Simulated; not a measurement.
# Os4Tb2, a composed functional: a self-consistent calculation at fixed positions

Program: an electronic-structure code (development build), plane waves with its own PAW datasets. The cell is a known structure type with other elements put in, at an estimated volume. It was generated, and needn't be a real material.

## Input

Lengths are in Å, energies in eV and positions fractional. Keys for the starting density, mixing and convergence are left out.

```yaml
crystal:
  lattice:
    - [5.273604, 0.0, 0.0]
    - [-2.636802, 4.567076, 0.0]
    - [0.0, -3.044714, 4.323869]
  atoms:
    - { symbol: Os, position: [0.5, 0.0, 0.0] }
    - { symbol: Os, position: [0.0, 0.5, 0.0] }
    - { symbol: Os, position: [0.5, 0.5, 0.0] }
    - { symbol: Os, position: [0.5, 0.0, 0.5] }
    - { symbol: Tb, position: [0.125, 0.25, 0.375] }
    - { symbol: Tb, position: [0.875, 0.75, 0.625] }
kpoints:
  mp_grid: { grid: [3, 3, 3], shift: [0, 0, 0] }
magnetization:
  spin_polarized: false
scf:
  occupations: { method: fermi_dirac, width: 0.0577 }
hamiltonian:
  pseudopotentials: { kind: paw }
  xc: { exchange: pbe, correlation: pbe, exx: { coeff: 0.161 } }
basis:
  ecutwfc: 420
```

## Result

The hybrid ran on the mesh above. Its free energy and density were then corrected to a 4×5×4 mesh, by adding the change that a PBE run showed between the two meshes.

- Free energy: -65409.7344 eV per cell, -10901.6224 eV per atom (its zero depends on the PAW datasets)
- Valence electrons: 102
- Spin: not polarised

Electrons near each atom are the smooth valence density's integral over a sphere (radii in Å: Os 1.40, Tb 1.40). The spheres may overlap, only waves up to 11 Å⁻¹ are summed, and the values aren't ionic charges.

| Atom | Electrons |
|---|---|
| Os 1 | 15.11 |
| Os 2 | 15.11 |
| Os 3 | 15.11 |
| Os 4 | 15.11 |
| Tb 5 | 16.96 |
| Tb 6 | 16.96 |

Long-wave Fourier components of the smooth valence density, as the integral over the cell of the density times exp(-iG·r), in electrons:

| h k l | d, Å | Re | Im |
|---|---|---|---|
| 0 0 1 | 4.324 | 3.50 | 0.00 |
| 0 1 -1 | 4.308 | -3.50 | 0.00 |
| 1 0 0 | 4.308 | -3.50 | 0.00 |
| 1 -1 0 | 4.308 | -3.50 | 0.00 |
| 0 1 -2 | 2.644 | -20.6 | 0.00 |
| 1 0 1 | 2.644 | -20.6 | 0.00 |
| 1 -1 -1 | 2.644 | -20.6 | 0.00 |
| 1 1 -1 | 2.637 | 20.5 | 0.00 |
| 1 -2 1 | 2.637 | 20.5 | 0.00 |
| 2 -1 0 | 2.637 | 20.5 | 0.00 |
| 0 1 1 | 2.256 | -25.0 | 0.00 |
| 1 0 -2 | 2.256 | -25.0 | 0.00 |
| 1 -1 2 | 2.256 | -25.0 | 0.00 |
| 1 1 0 | 2.251 | -24.9 | 0.00 |

This state isn't known to be the ground state. Spin polarisation was switched off, and a magnetic state may lie much lower.
